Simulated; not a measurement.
# LuS2Rb, BLYP: a self-consistent calculation at fixed positions

Program: an electronic-structure code (development build), plane waves with its own PAW datasets. The cell is strained, with displaced atoms. It was generated, and needn't be a real material.

## Input

Lengths are in Å, energies in eV and positions fractional. Keys for the starting density, mixing and convergence are left out.

```yaml
crystal:
  lattice:
    - [1.94482, 3.356162, 0.004657]
    - [-1.939381, 3.353022, 0.008989]
    - [-0.010078, -2.221366, 7.397712]
  atoms:
    - { symbol: Lu, position: [0.514088, 0.49519, 0.531909] }
    - { symbol: S, position: [0.251982, 0.190759, 0.689329] }
    - { symbol: S, position: [0.710853, 0.776737, 0.341509] }
    - { symbol: Rb, position: [0.977565, 0.065988, 0.999773] }
kpoints:
  mp_grid: { grid: [5, 5, 3], shift: [0.0, 0.5, 0.0] }
magnetization:
  spin_polarized: false
scf:
  occupations: { method: fermi_dirac }
  lower_state_search: "off"
hamiltonian:
  pseudopotentials: { kind: paw }
  xc: blyp
basis:
  ecutwfc: 420
```

## Result

- Free energy: -19855.2975 eV per cell, -4963.8244 eV per atom (its zero depends on the PAW datasets)
- Energy extrapolated to zero smearing: -19855.2975 eV per cell
- Valence electrons: 46
- k-points at the start of the run: 38
- Spin: not polarised

Electrons near each atom are the smooth valence density's integral over a sphere (radii in Å: Lu 1.40, S 1.32, Rb 1.40). The spheres may overlap, only waves up to 11 Å⁻¹ are summed, and the values aren't ionic charges.

| Atom | Electrons |
|---|---|
| Lu 1 | 23.13 |
| S 2 | 5.63 |
| S 3 | 5.51 |
| Rb 4 | 7.50 |

Long-wave Fourier components of the smooth valence density, as its integral over the cell times exp(-iG·r), in electrons:

| h k l | d, Å | Re | Im |
|---|---|---|---|
| 0 0 1 | 7.402 | -19.9 | 5.03 |
| 0 0 2 | 3.701 | 18.6 | -6.61 |
| 1 0 0 | 3.326 | -14.2 | 2.16 |
| 0 1 0 | 3.323 | -12.1 | -2.29 |
| 1 1 -1 | 3.315 | -11.4 | -3.16 |
| 1 0 -1 | 3.219 | 17.3 | 1.55 |
| 1 1 0 | 3.215 | 16.3 | -3.61 |
| 0 1 -1 | 3.212 | 15.7 | 1.04 |
| 0 1 1 | 2.879 | 23.9 | -4.41 |
| 1 0 1 | 2.877 | 24.9 | -4.14 |
| 1 1 -2 | 2.866 | 22.7 | 5.94 |
| 1 1 1 | 2.682 | -9.58 | 3.46 |
| 1 0 -2 | 2.681 | -8.09 | -3.24 |
| 0 1 -2 | 2.674 | -8.69 | -7.31 |

This state isn't known to be the ground state.
